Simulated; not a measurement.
# La6Ni2O2, PBE: a self-consistent calculation at fixed positions

Program: an electronic-structure code (development build), plane waves with its own PAW datasets. The cell is a known structure type with other elements put in, at an estimated volume. It was generated, and needn't be a real material.

## Input

Lengths are in Å, energies in eV and positions fractional. Keys for the starting density, mixing and convergence are left out.

```yaml
crystal:
  lattice:
    - [0.0, 7.0757512, 0.0]
    - [7.0757512, 0.0, 0.0]
    - [3.5378761, 3.5378761, -5.00354102]
  atoms:
    - { symbol: La, position: [0.25, 0.22778, 0.5] }
    - { symbol: La, position: [0.75, 0.77222, 0.5] }
    - { symbol: La, position: [0.26133, 0.26133, 0.97734] }
    - { symbol: La, position: [0.23867, 0.73867, 0.02266] }
    - { symbol: La, position: [0.73867, 0.73867, 0.02266] }
    - { symbol: La, position: [0.76133, 0.26133, 0.97734] }
    - { symbol: Ni, position: [0.25, 0.7501, 0.5] }
    - { symbol: Ni, position: [0.75, 0.2499, 0.5] }
    - { symbol: O, position: [0.0, 0.0, 0.0] }
    - { symbol: O, position: [0.5, 0.5, 0.0] }
kpoints:
  mp_grid: { grid: [3, 3, 4], shift: [0.5, 0.5, 0.5] }
magnetization:
  spin_polarized: false
scf:
  occupations: { method: fermi_dirac, width: 0.0191 }
hamiltonian:
  pseudopotentials: { kind: paw }
  xc: pbe
basis:
  ecutwfc: 420
```

## Result

- Free energy: -50320.1507 eV per cell, -5032.0151 eV per atom (its zero depends on the PAW datasets)
- Energy extrapolated to zero smearing: -50320.1433 eV per cell
- Valence electrons: 114
- k-points at the start of the run: 18
- Spin: not polarised

Electrons near each atom are the smooth valence density's integral over a sphere (radii in Å: La 1.40, Ni 1.38, O 0.95). The spheres may overlap, only waves up to 11 Å⁻¹ are summed, and the values aren't ionic charges.

| Atom | Electrons |
|---|---|
| La 1 | 8.30 |
| La 2 | 8.30 |
| La 3 | 8.31 |
| La 4 | 8.31 |
| La 5 | 8.31 |
| La 6 | 8.31 |
| Ni 7 | 17.14 |
| Ni 8 | 17.14 |
| O 9 | 5.70 |
| O 10 | 5.70 |

Long-wave Fourier components of the smooth valence density, as its integral over the cell times exp(-iG·r), in electrons:

| h k l | d, Å | Re | Im |
|---|---|---|---|
| 0 1 1 | 5.777 | 0.03 | 0.00 |
| 0 1 0 | 5.777 | -0.03 | 0.00 |
| 0 0 1 | 5.003 | -7.34 | 0.00 |
| 1 1 1 | 5.003 | -7.20 | 0.00 |
| 1 -1 0 | 5.003 | -7.21 | 0.00 |
| 1 -1 -1 | 3.538 | 28.9 | 0.00 |
| 1 1 2 | 3.538 | 28.9 | 0.00 |
| 1 1 0 | 3.538 | 28.9 | 0.00 |
| 1 -1 1 | 3.538 | 28.9 | 0.00 |
| 0 2 1 | 3.538 | 28.4 | 0.00 |
| 2 0 1 | 3.538 | 28.8 | 0.00 |
| 0 1 2 | 3.017 | 4.52 | 0.00 |
| 0 1 -1 | 3.017 | -4.52 | 0.00 |
| 1 2 1 | 3.017 | 2.17 | 0.00 |

This state isn't known to be the ground state.
